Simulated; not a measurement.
# Hf2Si2Te2Lu3Zn3, r2SCAN: a self-consistent calculation at fixed positions

Program: an electronic-structure code (development build), plane waves with its own PAW datasets. The cell is a stack of two films. It was generated, and needn't be a real material.

## Input

Lengths are in Å, energies in eV and positions fractional. Keys for the starting density, mixing and convergence are left out.

```yaml
crystal:
  lattice:
    - [3.546306, 0.002997, -0.027967]
    - [0.002997, 3.561014, -0.007159]
    - [-0.162025, -0.041477, 20.242938]
  atoms:
    - { symbol: Hf, position: [0.585408, 0.269849, 0.352464] }
    - { symbol: Hf, position: [0.096867, 0.718817, 0.139109] }
    - { symbol: Si, position: [0.049916, 0.221194, 0.247499] }
    - { symbol: Si, position: [0.584524, 0.70433, 0.245916] }
    - { symbol: Te, position: [0.60746, 0.186845, 0.071986] }
    - { symbol: Te, position: [0.051959, 0.751641, 0.422387] }
    - { symbol: Lu, position: [0.495719, 0.35388, 0.530964] }
    - { symbol: Lu, position: [0.507627, 0.359808, 0.698576] }
    - { symbol: Lu, position: [0.527885, 0.370253, 0.84766] }
    - { symbol: Zn, position: [0.028118, 0.821914, 0.615278] }
    - { symbol: Zn, position: [0.018589, 0.836828, 0.770524] }
    - { symbol: Zn, position: [0.994013, 0.847297, 0.930574] }
kpoints:
  mp_grid: { grid: [5, 5, 1], shift: [0.5, 0.0, 0.5] }
magnetization:
  spin_polarized: false
scf:
  occupations: { method: gaussian, width: 0.1409 }
  lower_state_search: "off"
hamiltonian:
  pseudopotentials: { kind: paw }
  xc: r2scan
basis:
  ecutwfc: 500
```

## Result

- Free energy: -100946.9998 eV per cell, -8412.2500 eV per atom (its zero depends on the PAW datasets)
- Energy extrapolated to zero smearing: -100946.9627 eV per cell
- Valence electrons: 203
- k-points at the start of the run: 13
- Spin: not polarised

Electrons near each atom are the smooth valence density's integral over a sphere (radii in Å: Hf 1.40, Si 1.40, Te 1.40, Lu 1.40, Zn 1.40). The spheres may overlap, only waves up to 11 Å⁻¹ are summed, and the values aren't ionic charges.

| Atom | Electrons |
|---|---|
| Hf 1 | 24.12 |
| Hf 2 | 24.08 |
| Si 3 | 3.65 |
| Si 4 | 3.67 |
| Te 5 | 14.34 |
| Te 6 | 14.38 |
| Lu 7 | 22.83 |
| Lu 8 | 22.90 |
| Lu 9 | 22.87 |
| Zn 10 | 11.34 |
| Zn 11 | 11.48 |
| Zn 12 | 11.05 |

Long-wave Fourier components of the smooth valence density, as its integral over the cell times exp(-iG·r), in electrons:

| h k l | d, Å | Re | Im |
|---|---|---|---|
| 0 0 1 | 20.241 | -13.0 | 10.8 |
| 0 0 2 | 10.120 | -8.14 | -0.93 |
| 0 0 3 | 6.747 | -14.5 | -26.4 |
| 0 0 4 | 5.060 | -40.4 | -9.81 |
| 0 0 5 | 4.048 | -23.9 | 26.2 |
| 0 1 0 | 3.561 | -24.2 | -18.7 |
| 1 0 0 | 3.546 | -27.3 | 3.81 |
| 0 1 -1 | 3.510 | 1.63 | 29.2 |
| 0 1 1 | 3.505 | 23.4 | 6.72 |
| 1 0 -1 | 3.502 | 20.0 | 17.1 |
| 1 0 1 | 3.483 | 19.3 | -17.7 |
| 0 0 6 | 3.373 | 13.0 | -22.6 |
| 0 1 -2 | 3.363 | -12.3 | 3.50 |
| 1 0 -2 | 3.363 | 20.0 | 14.5 |

This state isn't known to be the ground state.
